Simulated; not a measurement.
# O4Ag2Cu2, PBE +U: a self-consistent calculation at fixed positions

Program: an electronic-structure code (development build), plane waves with its own PAW datasets. The cell matches entry 1509289 of the Crystallography Open Database, at 0.962 times its volume per atom.

## Input

Lengths are in Å, energies in eV and positions fractional. Keys for the starting density, mixing and convergence are left out.

```yaml
crystal:
  lattice:
    - [4.78851658, 1.38621629, -5.51345716]
    - [2.99846757, -1.38621629, 0.0]
    - [1.20841856, 1.38621629, 5.51345716]
  atoms:
    - { symbol: O, position: [0.22335, 0.1457, 0.92235] }
    - { symbol: O, position: [0.72335, 0.1457, 0.42235] }
    - { symbol: O, position: [0.27665, 0.8543, 0.57765] }
    - { symbol: O, position: [0.77665, 0.8543, 0.07765] }
    - { symbol: Ag, position: [0.0, 0.0, 0.0] }
    - { symbol: Ag, position: [0.5, 0.0, 0.5] }
    - { symbol: Cu, position: [0.0, 0.5, 0.5] }
    - { symbol: Cu, position: [0.5, 0.5, 0.0] }
kpoints:
  mp_grid: { grid: [4, 7, 4], shift: [0.5, 0.5, 0.0] }
magnetization:
  spin_polarized: false
scf:
  occupations: { method: fermi_dirac }
hamiltonian:
  pseudopotentials: { kind: paw }
  xc: pbe
  hubbard:
    projectors: all-electron-ortho-atomic
    sites: [{ species: Cu, l: d, u_eff: 1.3 }]
basis:
  ecutwfc: 420
```

## Result

- Free energy: -30693.0900 eV per cell, -3836.6362 eV per atom (its zero depends on the PAW datasets)
- Energy extrapolated to zero smearing: -30693.0572 eV per cell
- Valence electrons: 100
- k-points at the start of the run: 56
- Spin: not polarised

Electrons near each atom are the smooth valence density's integral over a sphere (radii in Å: O 0.95, Ag 1.40, Cu 1.40). The spheres may overlap, only waves up to 11 Å⁻¹ are summed, and the values aren't ionic charges.

| Atom | Electrons |
|---|---|
| O 1 | 5.63 |
| O 2 | 5.63 |
| O 3 | 5.63 |
| O 4 | 5.63 |
| Ag 5 | 18.05 |
| Ag 6 | 18.05 |
| Cu 7 | 19.79 |
| Cu 8 | 19.79 |

Eigenvalues of the Hubbard occupation matrices (for one spin):

- Cu 7 3d: 0.67 0.97 0.99 0.99 1.00
- Cu 8 3d: 0.67 0.97 0.99 0.99 1.00

Long-wave Fourier components of the smooth valence density, as its integral over the cell times exp(-iG·r), in electrons:

| h k l | d, Å | Re | Im |
|---|---|---|---|
| 1 0 -1 | 5.513 | -8.27 | 0.00 |
| 2 1 0 | 2.929 | -18.1 | 0.00 |
| 1 1 1 | 2.852 | 48.0 | 0.00 |
| 2 0 -2 | 2.757 | 38.0 | 0.00 |
| 0 1 0 | 2.494 | 4.61 | 0.00 |
| 1 0 1 | 2.494 | 4.61 | 0.00 |
| 1 1 -1 | 2.397 | 32.5 | 0.00 |
| 2 0 0 | 2.397 | 32.5 | 0.00 |
| 3 1 -1 | 2.384 | 57.8 | 0.00 |
| 0 1 2 | 2.264 | 8.64 | 0.00 |
| 1 -1 -1 | 2.165 | 50.2 | 0.00 |
| 0 0 2 | 2.165 | 50.2 | 0.00 |
| 3 0 -1 | 1.988 | -6.03 | 0.00 |
| 2 1 -2 | 1.988 | -6.03 | 0.00 |

This state isn't known to be the ground state.
